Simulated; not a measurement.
# YbCa7F16, PBE +U: a self-consistent calculation at fixed positions

Program: an electronic-structure code (development build), plane waves with its own PAW datasets. The cell is a crystal's, with a point defect. It was generated, and needn't be a real material.

## Input

Lengths are in Å, energies in eV and positions fractional. Keys for the starting density, mixing and convergence are left out.

```yaml
crystal:
  lattice:
    - [0.0, 5.45438362, 5.45438362]
    - [5.45438362, 0.0, 5.45438362]
    - [5.45438362, 5.45438362, 0.0]
  atoms:
    - { symbol: Yb, position: [0.0, 0.0, 0.0], spin: -0.62 }
    - { symbol: Ca, position: [0.0, 0.0, 0.5], spin: 0.6 }
    - { symbol: Ca, position: [0.0, 0.5, 0.0], spin: 0.6 }
    - { symbol: Ca, position: [0.0, 0.5, 0.5], spin: 0.6 }
    - { symbol: Ca, position: [0.5, 0.0, 0.0], spin: 0.6 }
    - { symbol: Ca, position: [0.5, 0.0, 0.5], spin: 0.6 }
    - { symbol: Ca, position: [0.5, 0.5, 0.0], spin: 0.6 }
    - { symbol: Ca, position: [0.5, 0.5, 0.5], spin: 0.6 }
    - { symbol: F, position: [0.125, 0.125, 0.125], spin: 0.6 }
    - { symbol: F, position: [0.125, 0.125, 0.625], spin: 0.6 }
    - { symbol: F, position: [0.125, 0.625, 0.125], spin: 0.6 }
    - { symbol: F, position: [0.125, 0.625, 0.625], spin: 0.6 }
    - { symbol: F, position: [0.625, 0.125, 0.125], spin: 0.6 }
    - { symbol: F, position: [0.625, 0.125, 0.625], spin: 0.6 }
    - { symbol: F, position: [0.625, 0.625, 0.125], spin: 0.6 }
    - { symbol: F, position: [0.625, 0.625, 0.625], spin: 0.6 }
    - { symbol: F, position: [0.375, 0.375, 0.375], spin: 0.6 }
    - { symbol: F, position: [0.375, 0.375, 0.875], spin: 0.6 }
    - { symbol: F, position: [0.375, 0.875, 0.375], spin: 0.6 }
    - { symbol: F, position: [0.375, 0.875, 0.875], spin: 0.6 }
    - { symbol: F, position: [0.875, 0.375, 0.375], spin: 0.6 }
    - { symbol: F, position: [0.875, 0.375, 0.875], spin: 0.6 }
    - { symbol: F, position: [0.875, 0.875, 0.375], spin: 0.6 }
    - { symbol: F, position: [0.875, 0.875, 0.875], spin: 0.6 }
kpoints:
  mp_grid: { grid: [3, 3, 3], shift: [0.0, 0.0, 0.0] }
magnetization:
  spin_polarized: true
scf:
  occupations: { method: fermi_dirac }
  lower_state_search: "off"
hamiltonian:
  pseudopotentials: { kind: paw }
  xc: pbe
  hubbard:
    projectors: all-electron-ortho-atomic
    sites: [{ species: Yb, l: f, u_eff: 6.65 }]
basis:
  ecutwfc: 420
total_charge: 1
```

## Result

- Free energy: -39503.1556 eV per cell, -1645.9648 eV per atom (its zero depends on the PAW datasets)
- Valence electrons: 205
- Spin: collinear

Electrons near each atom are the smooth valence density's integral over a sphere (radii in Å: Yb 1.40, Ca 1.40, F 0.96). The spheres may overlap, only waves up to 11 Å⁻¹ are summed, and the values aren't ionic charges. The spin moments are the program's own, from other spheres that don't overlap.

| Atom | Electrons | Spin moment, μB |
|---|---|---|
| Yb 1 | 21.68 | -0.98 |
| Ca 2 | 8.50 | 0.00 |
| Ca 3 | 8.50 | 0.00 |
| Ca 4 | 8.50 | 0.00 |
| Ca 5 | 8.50 | 0.00 |
| Ca 6 | 8.50 | 0.00 |
| Ca 7 | 8.50 | 0.00 |
| Ca 8 | 8.51 | 0.00 |
| F 9 | 6.73 | 0.00 |
| F 10 | 6.73 | 0.00 |
| F 11 | 6.73 | 0.00 |
| F 12 | 6.73 | 0.00 |
| F 13 | 6.73 | 0.00 |
| F 14 | 6.73 | 0.00 |
| F 15 | 6.73 | 0.00 |
| F 16 | 6.73 | 0.00 |
| F 17 | 6.73 | 0.00 |
| F 18 | 6.73 | 0.00 |
| F 19 | 6.73 | 0.00 |
| F 20 | 6.73 | 0.00 |
| F 21 | 6.73 | 0.00 |
| F 22 | 6.73 | 0.00 |
| F 23 | 6.73 | 0.00 |
| F 24 | 6.73 | 0.00 |

Eigenvalues of the Hubbard occupation matrices (spin up; spin down):

- Yb 1 4f: 0.03 1.00 1.00 1.00 1.00 1.00 1.00; 1.00 1.00 1.00 1.00 1.00 1.00 1.00

Long-wave Fourier components of the smooth valence density, as its integral over the cell times exp(-iG·r), in electrons:

| h k l | d, Å | Re | Im |
|---|---|---|---|
| 0 0 1 | 6.298 | 12.8 | 0.00 |
| 0 1 0 | 6.298 | 12.8 | 0.00 |
| 1 0 0 | 6.298 | 12.8 | 0.00 |
| 1 1 1 | 6.298 | 12.8 | 0.00 |
| 0 1 1 | 5.454 | 12.6 | 0.00 |
| 1 0 1 | 5.454 | 12.6 | 0.00 |
| 1 1 0 | 5.454 | 12.6 | 0.00 |
| 0 1 -1 | 3.857 | 11.6 | 0.00 |
| 1 0 -1 | 3.857 | 11.6 | 0.00 |
| 1 1 2 | 3.857 | 11.6 | 0.00 |
| 1 2 1 | 3.857 | 11.6 | 0.00 |
| 1 -1 0 | 3.857 | 11.6 | 0.00 |
| 2 1 1 | 3.857 | 11.6 | 0.00 |
| 0 1 2 | 3.289 | 11.1 | 0.00 |

This state isn't known to be the ground state.
